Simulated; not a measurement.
# H4Ti2Cu3Er3, r2SCAN: a self-consistent calculation at fixed positions

Program: an electronic-structure code (development build), plane waves with its own PAW datasets. The cell is a stack of two films. It was generated, and needn't be a real material.

## Input

Lengths are in Å, energies in eV and positions fractional. Keys for the starting density, mixing and convergence are left out.

```yaml
crystal:
  lattice:
    - [3.337699, -0.002543, -7.1e-05]
    - [-0.092331, 3.329351, -0.003853]
    - [-0.000352, -0.019159, 16.586998]
  atoms:
    - { symbol: H, position: [0.070504, 0.079836, 0.092678] }
    - { symbol: H, position: [0.568935, 0.613309, 0.220076] }
    - { symbol: H, position: [0.565858, 0.611985, 0.090624] }
    - { symbol: H, position: [0.080401, 0.099017, 0.231099] }
    - { symbol: Ti, position: [0.575079, 0.107154, 0.032071] }
    - { symbol: Ti, position: [0.032394, 0.604747, 0.153453] }
    - { symbol: Cu, position: [0.023237, 0.437934, 0.447073] }
    - { symbol: Cu, position: [0.015437, 0.437499, 0.675954] }
    - { symbol: Cu, position: [0.012926, 0.428508, 0.914722] }
    - { symbol: Er, position: [0.539265, 0.914809, 0.327822] }
    - { symbol: Er, position: [0.529408, 0.928044, 0.564409] }
    - { symbol: Er, position: [0.580455, 0.946942, 0.801333] }
kpoints:
  mp_grid: { grid: [5, 5, 1], shift: [0.5, 0.0, 0.0] }
magnetization:
  spin_polarized: false
scf:
  occupations: { method: fermi_dirac }
  lower_state_search: standard
hamiltonian:
  pseudopotentials: { kind: paw }
  xc: r2scan
basis:
  ecutwfc: 500
```

## Result

- Free energy: -61258.6998 eV per cell, -5104.8916 eV per atom (its zero depends on the PAW datasets)
- Energy extrapolated to zero smearing: -61258.0733 eV per cell
- Valence electrons: 151
- k-points at the start of the run: 13
- Spin: not polarised

Electrons near each atom are the smooth valence density's integral over a sphere (radii in Å: H 0.66, Ti 1.40, Cu 1.40, Er 1.40). The spheres may overlap, only waves up to 11 Å⁻¹ are summed, and the values aren't ionic charges.

| Atom | Electrons |
|---|---|
| H 1 | 0.74 |
| H 2 | 0.71 |
| H 3 | 0.74 |
| H 4 | 0.66 |
| Ti 5 | 10.74 |
| Ti 6 | 10.86 |
| Cu 7 | 18.40 |
| Cu 8 | 18.39 |
| Cu 9 | 18.38 |
| Er 10 | 20.00 |
| Er 11 | 19.98 |
| Er 12 | 19.97 |

Long-wave Fourier components of the smooth valence density, as its integral over the cell times exp(-iG·r), in electrons:

| h k l | d, Å | Re | Im |
|---|---|---|---|
| 0 0 1 | 16.587 | -13.0 | 15.2 |
| 0 0 2 | 8.293 | 3.78 | 10.2 |
| 0 0 3 | 5.529 | 1.11 | 0.37 |
| 0 0 4 | 4.147 | -12.6 | -5.01 |
| 1 0 0 | 3.336 | 2.53 | 11.2 |
| 0 1 0 | 3.329 | -0.17 | 1.49 |
| 0 0 5 | 3.317 | -6.47 | 5.89 |
| 1 0 -1 | 3.271 | 10.4 | -3.70 |
| 1 0 1 | 3.271 | 1.90 | 8.27 |
| 0 1 -1 | 3.266 | -13.2 | -3.97 |
| 0 1 1 | 3.263 | 5.28 | -11.4 |
| 1 0 -2 | 3.095 | 13.7 | -0.54 |
| 1 0 2 | 3.095 | 5.42 | -6.70 |
| 0 1 -2 | 3.092 | -13.5 | -16.9 |

This state isn't known to be the ground state.
